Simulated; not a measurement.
# Ga4Cr2S4Li2, revPBE: a self-consistent calculation at fixed positions

Program: an electronic-structure code (development build), plane waves with its own PAW datasets. The cell is a stack of two films. It was generated, and needn't be a real material.

## Input

Lengths are in Å, energies in eV and positions fractional. Keys for the starting density, mixing and convergence are left out.

```yaml
crystal:
  lattice:
    - [3.85797, -0.000648, 0.027562]
    - [1.314166, -2.800245, 0.014996]
    - [0.136578, -0.038236, 19.386403]
  atoms:
    - { symbol: Ga, position: [0.1948, 0.971252, 0.043716], spin: 0.0 }
    - { symbol: Ga, position: [0.28792, 0.049673, 0.230311], spin: 0.0 }
    - { symbol: Ga, position: [0.791813, 0.70647, 0.129748], spin: 0.0 }
    - { symbol: Ga, position: [0.725007, 0.817666, 0.31484], spin: 0.0 }
    - { symbol: Cr, position: [0.510382, 0.180316, 0.480435], spin: 3.0 }
    - { symbol: Cr, position: [0.447981, 0.221375, 0.779476], spin: 3.0 }
    - { symbol: S, position: [0.777836, 0.519953, 0.561993], spin: 0.0 }
    - { symbol: S, position: [0.81375, 0.517739, 0.85297], spin: 0.0 }
    - { symbol: S, position: [0.120688, 0.786256, 0.417554], spin: 0.0 }
    - { symbol: S, position: [0.094759, 0.925127, 0.72322], spin: 0.0 }
    - { symbol: Li, position: [0.435007, 0.131582, 0.631783], spin: 0.0 }
    - { symbol: Li, position: [0.471986, 0.258618, 0.923621], spin: 0.0 }
kpoints:
  mp_grid: { grid: [5, 6, 1], shift: [0.0, 0.0, 0.0] }
magnetization:
  spin_polarized: true
scf:
  occupations: { method: fermi_dirac }
hamiltonian:
  pseudopotentials: { kind: paw }
  xc: revpbe
basis:
  ecutwfc: 420
```

## Result

- Free energy: -25942.9907 eV per cell, -2161.9159 eV per atom (its zero depends on the PAW datasets)
- Energy extrapolated to zero smearing: -25942.9261 eV per cell
- Valence electrons: 110
- k-points at the start of the run: 16
- Spin: collinear
- Total spin moment of the cell: about 6.0 μB

Electrons near each atom are the smooth valence density's integral over a sphere (radii in Å: Ga 1.40, Cr 1.40, S 1.32, Li 1.40). The spheres may overlap, only waves up to 11 Å⁻¹ are summed, and the values aren't ionic charges. The spin moments are the program's own, from other spheres that don't overlap.

| Atom | Electrons | Spin moment, μB |
|---|---|---|
| Ga 1 | 11.86 | 0.00 |
| Ga 2 | 12.02 | 0.00 |
| Ga 3 | 11.95 | 0.00 |
| Ga 4 | 11.95 | 0.01 |
| Cr 5 | 13.38 | 2.60 |
| Cr 6 | 13.50 | 2.54 |
| S 7 | 5.42 | -0.05 |
| S 8 | 5.43 | -0.03 |
| S 9 | 5.48 | -0.06 |
| S 10 | 5.54 | -0.05 |
| Li 11 | 2.97 | 0.01 |
| Li 12 | 2.82 | 0.00 |

Long-wave Fourier components of the smooth valence density, as its integral over the cell times exp(-iG·r), in electrons:

| h k l | d, Å | Re | Im |
|---|---|---|---|
| 0 0 1 | 19.385 | -0.88 | -12.1 |
| 0 0 2 | 9.692 | -8.82 | -0.97 |
| 0 0 3 | 6.462 | -14.6 | -15.2 |
| 0 0 4 | 4.846 | 16.6 | -14.3 |
| 0 0 5 | 3.877 | -6.48 | -5.42 |
| 1 0 0 | 3.492 | -14.7 | -1.19 |
| 1 0 1 | 3.443 | 15.7 | -14.0 |
| 1 0 -1 | 3.430 | 5.85 | -0.44 |
| 1 0 2 | 3.297 | -0.61 | -8.62 |
| 1 0 -2 | 3.274 | 6.31 | 8.18 |
| 0 0 6 | 3.231 | -1.74 | 10.7 |
| 1 0 3 | 3.087 | 7.76 | -6.24 |
| 1 0 -3 | 3.058 | 15.4 | -3.43 |
| 1 1 0 | 2.856 | -24.5 | 2.48 |

This state isn't known to be the ground state.
